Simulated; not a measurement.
# Ba4Co2O12W2, PBE +U: a self-consistent calculation at fixed positions

Program: an electronic-structure code (development build), plane waves with its own PAW datasets. The cell matches entry 4031514 of the Crystallography Open Database, at 0.980 times its volume per atom.

## Input

Lengths are in Å, energies in eV and positions fractional. Keys for the starting density, mixing and convergence are left out.

```yaml
crystal:
  lattice:
    - [4.02636905, 8.0527381, 4.02636905]
    - [4.02636905, 0.0, 4.02636905]
    - [-4.02636905, 0.0, 4.02636905]
  atoms:
    - { symbol: Ba, position: [0.25, 0.25, 0.0] }
    - { symbol: Ba, position: [0.75, 0.25, 0.5] }
    - { symbol: Ba, position: [0.25, 0.75, 0.5] }
    - { symbol: Ba, position: [0.75, 0.75, 0.0] }
    - { symbol: Co, position: [0.0, 0.0, 0.0] }
    - { symbol: Co, position: [0.5, 0.0, 0.5] }
    - { symbol: O, position: [0.0, 0.2625, 0.7375] }
    - { symbol: O, position: [0.5, 0.2625, 0.2375] }
    - { symbol: O, position: [0.2625, 0.7375, 0.0] }
    - { symbol: O, position: [0.7625, 0.7375, 0.5] }
    - { symbol: O, position: [0.0, 0.7375, 0.2625] }
    - { symbol: O, position: [0.5, 0.7375, 0.7625] }
    - { symbol: O, position: [0.2375, 0.2625, 0.5] }
    - { symbol: O, position: [0.7375, 0.2625, 0.0] }
    - { symbol: O, position: [0.0, 0.2625, 0.2625] }
    - { symbol: O, position: [0.5, 0.2625, 0.7625] }
    - { symbol: O, position: [0.0, 0.7375, 0.7375] }
    - { symbol: O, position: [0.5, 0.7375, 0.2375] }
    - { symbol: W, position: [0.0, 0.5, 0.5] }
    - { symbol: W, position: [0.5, 0.5, 0.0] }
kpoints:
  mp_grid: { grid: [3, 4, 3], shift: [0.5, 0.5, 0.5] }
magnetization:
  spin_polarized: true
scf:
  occupations: { method: fermi_dirac }
hamiltonian:
  pseudopotentials: { kind: paw }
  xc: pbe
  hubbard:
    projectors: all-electron-ortho-atomic
    sites: [{ species: Co, l: d, u_eff: 1.98 }]
basis:
  ecutwfc: 420
```

## Result

- Free energy: -61644.5000 eV per cell, -3082.2250 eV per atom (its zero depends on the PAW datasets)
- Energy extrapolated to zero smearing: -61644.4998 eV per cell
- Valence electrons: 174
- k-points at the start of the run: 18 (the crystal's symmetry wasn't imposed)
- Spin: collinear
- Total spin moment of the cell: about 6.0 μB

Electrons near each atom are the smooth valence density's integral over a sphere (radii in Å: Ba 1.40, Co 1.39, O 0.95, W 1.40). The spheres may overlap, only waves up to 11 Å⁻¹ are summed, and the values aren't ionic charges. The spin moments are the program's own, from other spheres that don't overlap.

| Atom | Electrons | Spin moment, μB |
|---|---|---|
| Ba 1 | 7.41 | 0.00 |
| Ba 2 | 7.40 | 0.00 |
| Ba 3 | 7.40 | 0.00 |
| Ba 4 | 7.41 | 0.00 |
| Co 5 | 16.38 | 2.56 |
| Co 6 | 16.38 | 2.56 |
| O 7 | 5.76 | 0.04 |
| O 8 | 5.76 | 0.04 |
| O 9 | 5.76 | 0.05 |
| O 10 | 5.76 | 0.05 |
| O 11 | 5.76 | 0.04 |
| O 12 | 5.76 | 0.04 |
| O 13 | 5.76 | 0.05 |
| O 14 | 5.76 | 0.05 |
| O 15 | 5.76 | 0.04 |
| O 16 | 5.76 | 0.04 |
| O 17 | 5.76 | 0.04 |
| O 18 | 5.76 | 0.04 |
| W 19 | 13.63 | 0.01 |
| W 20 | 13.63 | 0.01 |

Long-wave Fourier components of the smooth valence density, as its integral over the cell times exp(-iG·r), in electrons:

| h k l | d, Å | Re | Im |
|---|---|---|---|
| 0 1 0 | 4.649 | 3.81 | 0.00 |
| 1 0 1 | 4.649 | 3.83 | 0.00 |
| 1 0 -1 | 4.649 | 3.81 | 0.00 |
| 2 1 0 | 4.649 | 3.83 | 0.00 |
| 1 1 1 | 4.026 | 46.3 | 0.00 |
| 1 1 -1 | 4.026 | 46.3 | 0.00 |
| 2 0 0 | 4.026 | 46.3 | 0.00 |
| 0 1 -1 | 3.601 | -0.03 | 0.00 |
| 2 1 -1 | 3.601 | 0.03 | 0.00 |
| 2 0 1 | 3.288 | -0.03 | 0.00 |
| 3 1 0 | 3.288 | 0.03 | 0.00 |
| 2 2 0 | 2.847 | 33.0 | 0.00 |
| 0 0 2 | 2.847 | 33.0 | 0.00 |
| 1 -1 1 | 2.847 | 33.0 | 0.00 |

This state isn't known to be the ground state.
